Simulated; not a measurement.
# Sn, a composed functional: a self-consistent calculation at fixed positions

Program: an electronic-structure code (development build), plane waves with its own PAW datasets. The system is an isolated atom, molecule or cluster in a periodic box.

## Input

Lengths are in Å, energies in eV and positions fractional. Keys for the starting density, mixing and convergence are left out.

```yaml
crystal:
  lattice:
    - [10.449552, 0.0, 0.0]
    - [0.0, 10.234596, 0.0]
    - [0.0, 0.0, 11.523668]
  atoms:
    - { symbol: Sn, position: [0.211642, 0.954326, 0.698078] }
kpoints:
  mp_grid: { grid: [1, 1, 1], shift: [0.0, 0.0, 0.0] }
magnetization:
  spin_polarized: false
scf:
  occupations: { method: fermi_dirac }
  lower_state_search: "off"
hamiltonian:
  pseudopotentials: { kind: paw }
  xc:
    exchange: { pbe: { weight: 1.0, kappa: 0.47, mu: 0.2083 } }
    correlation: pbe
basis:
  ecutwfc: 420
```

## Result

- Free energy: -6000.8035 eV per cell, -6000.8035 eV per atom (its zero depends on the PAW datasets)
- Energy extrapolated to zero smearing: -6000.6126 eV per cell
- Valence electrons: 14
- k-points at the start of the run: 1
- Spin: not polarised

Electrons near each atom are the smooth valence density's integral over a sphere (radii in Å: Sn 1.40). The spheres may overlap, only waves up to 11 Å⁻¹ are summed, and the values aren't ionic charges.

| Atom | Electrons |
|---|---|
| Sn 1 | 11.97 |

Long-wave Fourier components of the smooth valence density, as its integral over the cell times exp(-iG·r), in electrons:

| h k l | d, Å | Re | Im |
|---|---|---|---|
| 0 0 1 | 11.524 | -4.27 | 12.6 |
| 1 0 0 | 10.450 | 3.15 | -12.8 |
| 0 1 0 | 10.235 | 12.6 | 3.72 |
| 1 0 1 | 7.741 | 10.6 | 6.76 |
| 1 0 -1 | 7.741 | -12.5 | 1.07 |
| 0 1 1 | 7.652 | -7.23 | 10.3 |
| 0 1 -1 | 7.652 | -0.49 | -12.6 |
| 1 1 0 | 7.312 | 6.26 | -10.7 |
| 1 -1 0 | 7.312 | -0.57 | -12.4 |
| 1 1 1 | 6.174 | 7.82 | 8.98 |
| 1 1 -1 | 6.174 | -11.7 | -2.39 |
| 1 -1 1 | 6.174 | 11.4 | 3.29 |
| 1 -1 -1 | 6.174 | -11.1 | 4.33 |
| 0 0 2 | 5.762 | -9.26 | -7.08 |

This state isn't known to be the ground state.
